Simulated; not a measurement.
# Si2Ir2La, r2SCAN: a self-consistent calculation at fixed positions

Program: an electronic-structure code (development build), plane waves with its own PAW datasets. The cell is strained, with displaced atoms. It was generated, and needn't be a real material.

## Input

Lengths are in Å, energies in eV and positions fractional. Keys for the starting density, mixing and convergence are left out.

```yaml
crystal:
  lattice:
    - [-0.078633, 4.066467, -0.054329]
    - [4.261774, -0.078633, -0.014624]
    - [2.109874, 2.061914, -5.188663]
  atoms:
    - { symbol: Si, position: [0.416212, 0.367087, 0.251991] }
    - { symbol: Si, position: [0.63471, 0.644064, 0.734196] }
    - { symbol: Ir, position: [0.73749, 0.223964, 0.524364] }
    - { symbol: Ir, position: [0.226166, 0.801169, 0.515294] }
    - { symbol: La, position: [0.059354, 0.984304, 0.987564] }
kpoints:
  mp_grid: { grid: [5, 5, 4], shift: [0.5, 0.0, 0.5] }
magnetization:
  spin_polarized: false
scf:
  occupations: { method: fermi_dirac }
  lower_state_search: "off"
hamiltonian:
  pseudopotentials: { kind: paw }
  xc: r2scan
basis:
  ecutwfc: 500
```

## Result

- Free energy: -31444.6253 eV per cell, -6288.9251 eV per atom (its zero depends on the PAW datasets)
- Energy extrapolated to zero smearing: -31444.5934 eV per cell
- Valence electrons: 53
- k-points at the start of the run: 50
- Spin: not polarised

Electrons near each atom are the smooth valence density's integral over a sphere (radii in Å: Si 1.40, Ir 1.40, La 1.40). The spheres may overlap, only waves up to 11 Å⁻¹ are summed, and the values aren't ionic charges.

| Atom | Electrons |
|---|---|
| Si 1 | 3.81 |
| Si 2 | 4.20 |
| Ir 3 | 16.31 |
| Ir 4 | 16.36 |
| La 5 | 8.28 |

Long-wave Fourier components of the smooth valence density, as its integral over the cell times exp(-iG·r), in electrons:

| h k l | d, Å | Re | Im |
|---|---|---|---|
| 0 0 1 | 5.153 | -20.7 | 4.10 |
| 0 1 1 | 3.947 | -2.21 | 2.10 |
| 0 1 0 | 3.926 | 9.31 | 0.23 |
| 1 0 1 | 3.815 | 1.72 | -1.40 |
| 1 0 0 | 3.746 | 3.30 | -1.50 |
| 1 -1 0 | 2.997 | -13.3 | -5.83 |
| 1 1 1 | 2.886 | -13.4 | 0.64 |
| 0 1 2 | 2.684 | 7.27 | -0.19 |
| 0 1 -1 | 2.664 | -0.40 | -0.25 |
| 1 0 2 | 2.659 | 5.88 | -1.01 |
| 1 -1 1 | 2.607 | 18.7 | 0.05 |
| 1 0 -1 | 2.589 | 3.38 | -1.50 |
| 0 0 2 | 2.576 | 17.7 | -3.80 |
| 1 -1 -1 | 2.575 | 18.1 | 3.61 |

This state isn't known to be the ground state.
